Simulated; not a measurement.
# VO2Li, a composed functional: a self-consistent calculation at fixed positions

Program: an electronic-structure code (development build), plane waves with its own PAW datasets. The cell is strained, with displaced atoms. It was generated, and needn't be a real material.

## Input

Lengths are in Å, energies in eV and positions fractional. Keys for the starting density, mixing and convergence are left out.

```yaml
crystal:
  lattice:
    - [2.884607, 0.099283, 0.022637]
    - [-1.356322, 2.431376, -0.062633]
    - [-1.374354, 0.674523, 4.883488]
  atoms:
    - { symbol: V, position: [0.497495, 0.517119, 0.500569], spin: 2.0 }
    - { symbol: O, position: [0.245103, 0.753599, 0.734029] }
    - { symbol: O, position: [0.765336, 0.243336, 0.272299] }
    - { symbol: Li, position: [0.002251, 0.02109, 0.00257] }
kpoints:
  mp_grid: { grid: [4, 4, 2], shift: [0, 0, 0] }
magnetization:
  spin_polarized: true
scf:
  occupations: { method: cold, width: 0.013 }
hamiltonian:
  pseudopotentials: { kind: paw }
  xc:
    exchange: hjs_pbesol
    correlation: pbesol
    exx: { coeff: 0.158, omega: 0.159 }
basis:
  ecutwfc: 420
```

## Result

The hybrid ran on the mesh above. Its free energy and density were then corrected to a 7×7×4 mesh, by adding the change that a PBEsol run showed between the two meshes.

- Free energy: -4221.1882 eV per cell, -1055.2970 eV per atom (its zero depends on the PAW datasets)
- Valence electrons: 28
- k-points at the start of the run: 20
- Spin: collinear
- Total spin moment of the cell: about 2.1 μB

Electrons near each atom are the smooth valence density's integral over a sphere (radii in Å: V 1.40, O 0.95, Li 1.40). The spheres may overlap, only waves up to 11 Å⁻¹ are summed, and the values aren't ionic charges. The spin moments are the program's own, from other spheres that don't overlap.

| Atom | Electrons | Spin moment, μB |
|---|---|---|
| V 1 | 13.07 | 1.44 |
| O 2 | 5.78 | 0.03 |
| O 3 | 5.79 | 0.03 |
| Li 4 | 3.40 | 0.00 |

Long-wave Fourier components of the smooth valence density, as its integral over the cell times exp(-iG·r), in electrons:

| h k l | d, Å | Re | Im |
|---|---|---|---|
| 0 0 1 | 4.908 | -9.58 | 0.03 |
| 1 0 0 | 2.527 | -4.99 | -0.15 |
| 0 1 0 | 2.458 | -5.06 | 0.53 |
| 0 0 2 | 2.454 | 1.33 | 0.20 |
| 1 0 -1 | 2.429 | 1.01 | 0.24 |
| 1 -1 -1 | 2.371 | -4.96 | -0.65 |
| 1 -1 0 | 2.321 | 1.04 | 1.34 |
| 0 1 1 | 2.316 | 1.01 | -0.92 |
| 1 0 1 | 2.100 | 13.9 | -0.31 |
| 0 1 -1 | 2.095 | 13.9 | -0.61 |
| 1 -1 -2 | 1.988 | 13.1 | 0.94 |
| 1 0 -2 | 1.941 | -3.08 | -0.10 |
| 1 -1 1 | 1.902 | -2.76 | -0.59 |
| 0 1 2 | 1.856 | -2.69 | 0.34 |

This state isn't known to be the ground state.
